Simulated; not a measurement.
# K2SiF6, a composed functional: a self-consistent calculation at fixed positions

Program: an electronic-structure code (development build), plane waves with its own PAW datasets. The cell is strained, with displaced atoms. It was generated, and needn't be a real material.

## Input

Lengths are in Å, energies in eV and positions fractional. Keys for the starting density, mixing and convergence are left out.

```yaml
crystal:
  lattice:
    - [-0.011199, 4.122628, 4.10605]
    - [4.160533, -0.019564, 4.114415]
    - [4.118094, 4.088554, 0.022875]
  atoms:
    - { symbol: K, position: [0.248827, 0.263319, 0.241451] }
    - { symbol: K, position: [0.744884, 0.753595, 0.750949] }
    - { symbol: Si, position: [0.991058, 0.002649, 0.007361] }
    - { symbol: F, position: [0.795959, 0.198833, 0.208136] }
    - { symbol: F, position: [0.208524, 0.799478, 0.201248] }
    - { symbol: F, position: [0.202209, 0.798257, 0.792135] }
    - { symbol: F, position: [0.794317, 0.207661, 0.793858] }
    - { symbol: F, position: [0.202462, 0.21762, 0.785789] }
    - { symbol: F, position: [0.785681, 0.799231, 0.205937] }
kpoints:
  mp_grid: { grid: [4, 4, 4], shift: [0.5, 0.0, 0.0] }
magnetization:
  spin_polarized: false
scf:
  occupations: { method: fermi_dirac }
  lower_state_search: "off"
hamiltonian:
  pseudopotentials: { kind: paw }
  xc: { exchange: rpw86, correlation: pbe }
basis:
  ecutwfc: 420
```

## Result

- Free energy: -8661.9940 eV per cell, -962.4438 eV per atom (its zero depends on the PAW datasets)
- Energy extrapolated to zero smearing: -8661.9940 eV per cell
- Valence electrons: 64
- k-points at the start of the run: 32
- Spin: not polarised

Electrons near each atom are the smooth valence density's integral over a sphere (radii in Å: K 1.40, Si 1.40, F 0.96). The spheres may overlap, only waves up to 11 Å⁻¹ are summed, and the values aren't ionic charges.

| Atom | Electrons |
|---|---|
| K 1 | 7.80 |
| K 2 | 7.80 |
| Si 3 | 7.91 |
| F 4 | 6.82 |
| F 5 | 6.79 |
| F 6 | 6.78 |
| F 7 | 6.80 |
| F 8 | 6.77 |
| F 9 | 6.80 |

Long-wave Fourier components of the smooth valence density, as its integral over the cell times exp(-iG·r), in electrons:

| h k l | d, Å | Re | Im |
|---|---|---|---|
| 0 1 0 | 4.784 | 12.5 | -0.23 |
| 1 0 0 | 4.771 | 12.3 | 0.18 |
| 1 1 1 | 4.754 | 12.6 | 0.02 |
| 0 0 1 | 4.719 | 12.6 | 0.11 |
| 0 1 1 | 4.145 | 3.51 | -0.25 |
| 1 0 1 | 4.115 | 3.39 | 0.25 |
| 1 1 0 | 4.099 | 3.12 | 0.45 |
| 1 -1 0 | 2.939 | 3.34 | 1.68 |
| 1 2 1 | 2.925 | 3.08 | -0.86 |
| 2 1 1 | 2.909 | 2.80 | 0.15 |
| 1 0 -1 | 2.903 | 2.77 | -0.38 |
| 1 1 2 | 2.901 | 2.98 | 0.37 |
| 0 1 -1 | 2.899 | 2.85 | 0.47 |
| 0 2 1 | 2.509 | -1.64 | -0.49 |

This state isn't known to be the ground state.
